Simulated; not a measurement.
# PbGeSe4Li2, r2SCAN: a self-consistent calculation at fixed positions

Program: an electronic-structure code (development build), plane waves with its own PAW datasets. The cell is a known structure type with other elements put in, then strained and with its atoms displaced. It was generated, and needn't be a real material.

## Input

Lengths are in Å, energies in eV and positions fractional. Keys for the starting density, mixing and convergence are left out.

```yaml
crystal:
  lattice:
    - [-3.462571, 3.559711, 4.13597]
    - [3.368937, -3.489812, 3.998523]
    - [3.281498, 3.308739, -4.077221]
  atoms:
    - { symbol: Pb, position: [0.996345, 0.978521, 0.979112] }
    - { symbol: Ge, position: [0.480196, 0.49478, 0.98842] }
    - { symbol: Se, position: [0.463272, 0.465363, 0.607074] }
    - { symbol: Se, position: [0.538401, 0.159927, 0.012932] }
    - { symbol: Se, position: [0.867503, 0.863883, 0.393293] }
    - { symbol: Se, position: [0.131293, 0.535946, 0.995587] }
    - { symbol: Li, position: [0.761631, 0.269455, 0.535241] }
    - { symbol: Li, position: [0.250095, 0.762078, 0.518497] }
kpoints:
  mp_grid: { grid: [4, 4, 4], shift: [0.0, 0.0, 0.0] }
magnetization:
  spin_polarized: false
scf:
  occupations: { method: tetrahedron }
  lower_state_search: "off"
hamiltonian:
  pseudopotentials: { kind: paw }
  xc: r2scan
basis:
  ecutwfc: 500
```

## Result

- Free energy: -38552.9839 eV per cell, -4819.1230 eV per atom (its zero depends on the PAW datasets)
- Valence electrons: 98
- k-points at the start of the run: 36
- Spin: not polarised

Electrons near each atom are the smooth valence density's integral over a sphere (radii in Å: Pb 1.40, Ge 1.40, Se 1.40, Li 1.40). The spheres may overlap, only waves up to 11 Å⁻¹ are summed, and the values aren't ionic charges.

| Atom | Electrons |
|---|---|
| Pb 1 | 11.77 |
| Ge 2 | 13.34 |
| Se 3 | 15.20 |
| Se 4 | 15.17 |
| Se 5 | 15.12 |
| Se 6 | 15.15 |
| Li 7 | 2.84 |
| Li 8 | 2.78 |

Long-wave Fourier components of the smooth valence density, as its integral over the cell times exp(-iG·r), in electrons:

| h k l | d, Å | Re | Im |
|---|---|---|---|
| 1 0 0 | 5.286 | -9.08 | -1.01 |
| 1 0 -1 | 5.202 | -10.8 | -1.35 |
| 0 1 -1 | 5.202 | -11.2 | 1.15 |
| 0 1 0 | 5.088 | -11.8 | -0.07 |
| 1 -1 0 | 4.904 | 23.7 | -2.29 |
| 0 0 1 | 4.650 | 23.1 | 2.25 |
| 1 1 -1 | 4.066 | -7.25 | 1.65 |
| 1 -1 1 | 3.430 | -15.6 | 0.43 |
| 1 -1 -1 | 3.321 | -13.3 | -2.72 |
| 2 0 -1 | 3.175 | 19.6 | -34.1 |
| 0 2 -1 | 3.087 | 16.5 | -34.3 |
| 1 1 -2 | 3.068 | 18.8 | 34.5 |
| 1 1 0 | 3.053 | 20.4 | 38.0 |
| 2 -1 0 | 2.935 | 2.56 | 18.7 |

This state isn't known to be the ground state.
